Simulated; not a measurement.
# Y3Ag3Mg3, PBE with spin-orbit coupling: a self-consistent calculation at fixed positions

Program: an electronic-structure code (development build), plane waves with its own PAW datasets. The cell is strained, with displaced atoms. It was generated, and needn't be a real material.

## Input

Lengths are in Å, energies in eV and positions fractional. Keys for the starting density, mixing and convergence are left out.

```yaml
crystal:
  lattice:
    - [3.984758, 6.718835, 0.171208]
    - [-3.670588, 6.537449, -0.033052]
    - [0.110329, 0.043084, 4.199224]
  atoms:
    - { symbol: "Y", position: [0.599026, 0.392461, 0.473001] }
    - { symbol: "Y", position: [0.38291, 0.009051, 0.535174] }
    - { symbol: "Y", position: [0.032694, 0.623131, 0.513261] }
    - { symbol: Ag, position: [0.312754, 0.376924, 0.989103] }
    - { symbol: Ag, position: [0.654668, 0.661105, 0.015253] }
    - { symbol: Ag, position: [0.987933, 0.012189, 0.519552] }
    - { symbol: Mg, position: [0.252164, 0.744173, 0.027461] }
    - { symbol: Mg, position: [0.771469, 0.007622, 0.971468] }
    - { symbol: Mg, position: [0.019149, 0.24631, 0.003909] }
kpoints:
  mp_grid: { grid: [3, 3, 4], shift: [0.5, 0.5, 0.5] }
magnetization:
  noncollinear: true
  spin_orbit: true
scf:
  occupations: { method: fermi_dirac, width: 0.0178 }
hamiltonian:
  pseudopotentials: { kind: paw_fr }
  xc: pbe
basis:
  ecutwfc: 420
```

## Result

- Free energy: -40099.7208 eV per cell, -4455.5245 eV per atom (its zero depends on the PAW datasets)
- Energy extrapolated to zero smearing: -40099.7150 eV per cell
- Valence electrons: 120
- k-points at the start of the run: 18
- Spin: spinor wavefunctions, with every site's spin moment under 0.01 μB

Electrons near each atom are the smooth valence density's integral over a sphere (radii in Å: Y 1.40, Ag 1.40, Mg 1.40). The spheres may overlap, only waves up to 11 Å⁻¹ are summed, and the values aren't ionic charges.

| Atom | Electrons |
|---|---|
| Y 1 | 8.80 |
| Y 2 | 8.76 |
| Y 3 | 8.87 |
| Ag 4 | 18.21 |
| Ag 5 | 18.07 |
| Ag 6 | 18.30 |
| Mg 7 | 9.12 |
| Mg 8 | 9.04 |
| Mg 9 | 8.98 |

Long-wave Fourier components of the smooth valence density, as its integral over the cell times exp(-iG·r), in electrons:

| h k l | d, Å | Re | Im |
|---|---|---|---|
| 1 0 0 | 6.756 | 5.76 | -4.27 |
| 1 1 0 | 6.622 | 10.8 | 2.67 |
| 0 1 0 | 6.489 | 0.12 | 1.01 |
| 0 0 1 | 4.194 | 18.3 | 2.27 |
| 2 1 0 | 3.902 | 27.7 | 6.97 |
| 1 -1 0 | 3.821 | 28.0 | 9.92 |
| 1 2 0 | 3.748 | 24.2 | -3.45 |
| 1 0 1 | 3.656 | -14.8 | 0.82 |
| 0 1 -1 | 3.580 | -23.2 | -2.44 |
| 1 1 1 | 3.574 | -17.8 | -3.02 |
| 1 1 -1 | 3.514 | -11.4 | -0.01 |
| 1 0 -1 | 3.478 | -16.0 | -4.18 |
| 0 1 1 | 3.467 | -18.4 | 7.38 |
| 2 0 0 | 3.378 | -0.74 | -2.65 |

This state isn't known to be the ground state.
